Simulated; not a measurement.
# Zn16Se15N, PBE: a self-consistent calculation at fixed positions

Program: an electronic-structure code (development build), plane waves with its own PAW datasets. The cell is a crystal's, with a point defect. It was generated, and needn't be a real material.

## Input

Lengths are in Å, energies in eV and positions fractional. Keys for the starting density, mixing and convergence are left out.

```yaml
crystal:
  lattice:
    - [-5.62685678, 5.62685678, 5.62685678]
    - [5.62685678, -5.62685678, 5.62685678]
    - [5.62685678, 5.62685678, -5.62685678]
  atoms:
    - { symbol: Zn, position: [0.0, 0.0, 0.0] }
    - { symbol: Zn, position: [0.0, 0.25, 0.75] }
    - { symbol: Zn, position: [0.0, 0.5, 0.5] }
    - { symbol: Zn, position: [0.0, 0.75, 0.25] }
    - { symbol: Zn, position: [0.25, 0.0, 0.75] }
    - { symbol: Zn, position: [0.25, 0.25, 0.5] }
    - { symbol: Zn, position: [0.25, 0.5, 0.25] }
    - { symbol: Zn, position: [0.25, 0.75, 0.0] }
    - { symbol: Zn, position: [0.5, 0.0, 0.5] }
    - { symbol: Zn, position: [0.5, 0.25, 0.25] }
    - { symbol: Zn, position: [0.5, 0.5, 0.0] }
    - { symbol: Zn, position: [0.5, 0.75, 0.75] }
    - { symbol: Zn, position: [0.75, 0.0, 0.25] }
    - { symbol: Zn, position: [0.75, 0.25, 0.0] }
    - { symbol: Zn, position: [0.75, 0.5, 0.75] }
    - { symbol: Zn, position: [0.75, 0.75, 0.5] }
    - { symbol: Se, position: [0.25, 0.25, 0.25] }
    - { symbol: Se, position: [0.25, 0.5, 0.0] }
    - { symbol: Se, position: [0.25, 0.75, 0.75] }
    - { symbol: Se, position: [0.25, 0.0, 0.5] }
    - { symbol: Se, position: [0.5, 0.25, 0.0] }
    - { symbol: Se, position: [0.5, 0.5, 0.75] }
    - { symbol: Se, position: [0.5, 0.75, 0.5] }
    - { symbol: Se, position: [0.5, 0.0, 0.25] }
    - { symbol: Se, position: [0.75, 0.25, 0.75] }
    - { symbol: Se, position: [0.75, 0.5, 0.5] }
    - { symbol: Se, position: [0.75, 0.75, 0.25] }
    - { symbol: Se, position: [0.75, 0.0, 0.0] }
    - { symbol: Se, position: [0.0, 0.25, 0.5] }
    - { symbol: Se, position: [0.0, 0.5, 0.25] }
    - { symbol: Se, position: [0.0, 0.75, 0.0] }
    - { symbol: "N", position: [0.0, 0.0, 0.75], spin: 1.0 }
kpoints:
  mp_grid: { grid: [3, 3, 3], shift: [0.0, 0.0, 0.0] }
magnetization:
  spin_polarized: true
scf:
  occupations: { method: fermi_dirac }
hamiltonian:
  pseudopotentials: { kind: paw }
  xc: pbe
basis:
  ecutwfc: 420
```

## Result

- Free energy: -135542.1690 eV per cell, -4235.6928 eV per atom (its zero depends on the PAW datasets)
- Energy extrapolated to zero smearing: -135542.0810 eV per cell
- Valence electrons: 437
- k-points at the start of the run: 4
- Spin: collinear

Electrons near each atom are the smooth valence density's integral over a sphere (radii in Å: Zn 1.40, Se 1.40, N 1.02). The spheres may overlap, only waves up to 11 Å⁻¹ are summed, and the values aren't ionic charges. The spin moments are the program's own, from other spheres that don't overlap.

| Atom | Electrons | Spin moment, μB |
|---|---|---|
| Zn 1 | 11.18 | 0.01 |
| Zn 2 | 11.18 | 0.01 |
| Zn 3 | 11.34 | 0.00 |
| Zn 4 | 11.34 | 0.00 |
| Zn 5 | 11.18 | 0.01 |
| Zn 6 | 11.34 | 0.00 |
| Zn 7 | 11.34 | 0.00 |
| Zn 8 | 11.34 | 0.00 |
| Zn 9 | 11.34 | 0.00 |
| Zn 10 | 11.34 | 0.00 |
| Zn 11 | 11.34 | 0.00 |
| Zn 12 | 11.34 | 0.00 |
| Zn 13 | 11.34 | 0.00 |
| Zn 14 | 11.34 | 0.00 |
| Zn 15 | 11.34 | 0.00 |
| Zn 16 | 11.18 | 0.01 |
| Se 17 | 15.16 | 0.01 |
| Se 18 | 15.16 | 0.01 |
| Se 19 | 15.16 | 0.01 |
| Se 20 | 15.16 | 0.01 |
| Se 21 | 15.16 | 0.01 |
| Se 22 | 15.16 | 0.01 |
| Se 23 | 15.16 | 0.01 |
| Se 24 | 15.16 | 0.01 |
| Se 25 | 15.16 | 0.01 |
| Se 26 | 15.16 | 0.01 |
| Se 27 | 15.16 | 0.01 |
| Se 28 | 15.16 | 0.01 |
| Se 29 | 15.16 | 0.01 |
| Se 30 | 15.16 | 0.01 |
| Se 31 | 15.16 | 0.01 |
| N 32 | 4.37 | 0.60 |

Long-wave Fourier components of the smooth valence density, as its integral over the cell times exp(-iG·r), in electrons:

| h k l | d, Å | Re | Im |
|---|---|---|---|
| 1 0 -1 | 7.958 | 0.00 | 10.2 |
| 1 -1 0 | 7.958 | -10.2 | 0.00 |
| 0 0 1 | 7.958 | 0.00 | -10.2 |
| 0 1 0 | 7.958 | -10.2 | 0.00 |
| 0 1 -1 | 7.958 | 0.00 | 10.2 |
| 1 0 0 | 7.958 | -10.2 | 0.00 |
| 1 -1 -1 | 5.627 | 0.00 | 9.55 |
| 1 1 -1 | 5.627 | 0.00 | 9.55 |
| 1 -1 1 | 5.627 | 0.00 | -9.55 |
| 2 0 -1 | 4.594 | -0.02 | 9.03 |
| 2 -1 0 | 4.594 | -9.03 | -0.02 |
| 2 -1 -1 | 4.594 | -0.02 | 9.03 |
| 0 1 1 | 4.594 | -0.02 | -9.03 |
| 0 1 -2 | 4.594 | 9.03 | -0.02 |

This state isn't known to be the ground state.
